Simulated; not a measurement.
# Br2N2Hf2, PBE: a self-consistent calculation at fixed positions

Program: an electronic-structure code (development build), plane waves with its own PAW datasets. The cell matches entry 1532008 of the Crystallography Open Database, at 1.020 times its volume per atom.

## Input

Lengths are in Å, energies in eV and positions fractional. Keys for the starting density, mixing and convergence are left out.

```yaml
crystal:
  lattice:
    - [4.143418, 0.0, 0.0]
    - [0.0, 3.584185, 0.0]
    - [0.0, 0.0, 8.700523]
  atoms:
    - { symbol: Br, position: [0.25, 0.25, 0.3393] }
    - { symbol: Br, position: [0.75, 0.75, 0.6607] }
    - { symbol: "N", position: [0.25, 0.25, 0.959] }
    - { symbol: "N", position: [0.75, 0.75, 0.041] }
    - { symbol: Hf, position: [0.25, 0.75, 0.1] }
    - { symbol: Hf, position: [0.75, 0.25, 0.9] }
kpoints:
  mp_grid: { grid: [4, 5, 2], shift: [0.0, 0.5, 0.5] }
magnetization:
  spin_polarized: false
scf:
  occupations: { method: fermi_dirac }
  lower_state_search: "off"
hamiltonian:
  pseudopotentials: { kind: paw }
  xc: pbe
basis:
  ecutwfc: 420
```

## Result

- Free energy: -37786.9788 eV per cell, -6297.8298 eV per atom (its zero depends on the PAW datasets)
- Energy extrapolated to zero smearing: -37786.9788 eV per cell
- Valence electrons: 76
- k-points at the start of the run: 9
- Spin: not polarised

Electrons near each atom are the smooth valence density's integral over a sphere (radii in Å: Br 1.40, N 1.02, Hf 1.40). The spheres may overlap, only waves up to 11 Å⁻¹ are summed, and the values aren't ionic charges.

| Atom | Electrons |
|---|---|
| Br 1 | 6.12 |
| Br 2 | 6.12 |
| N 3 | 5.04 |
| N 4 | 5.04 |
| Hf 5 | 24.19 |
| Hf 6 | 24.19 |

Long-wave Fourier components of the smooth valence density, as its integral over the cell times exp(-iG·r), in electrons:

| h k l | d, Å | Re | Im |
|---|---|---|---|
| 0 0 1 | 8.700 | 42.1 | 0.00 |
| 0 0 2 | 4.350 | 16.4 | 0.00 |
| 1 0 1 | 3.741 | -27.6 | 0.00 |
| 1 0 -1 | 3.741 | 27.6 | 0.00 |
| 0 1 1 | 3.314 | 17.7 | 0.00 |
| 0 1 -1 | 3.314 | -17.7 | 0.00 |
| 1 0 2 | 3.000 | -24.5 | 0.00 |
| 1 0 -2 | 3.000 | 24.5 | 0.00 |
| 0 0 3 | 2.900 | -0.09 | 0.00 |
| 0 1 2 | 2.766 | 38.8 | 0.00 |
| 0 1 -2 | 2.766 | -38.8 | 0.00 |
| 1 1 0 | 2.711 | 21.3 | 0.00 |
| 1 -1 0 | 2.711 | -21.3 | 0.00 |
| 1 1 1 | 2.588 | 21.5 | 0.00 |

This state isn't known to be the ground state.
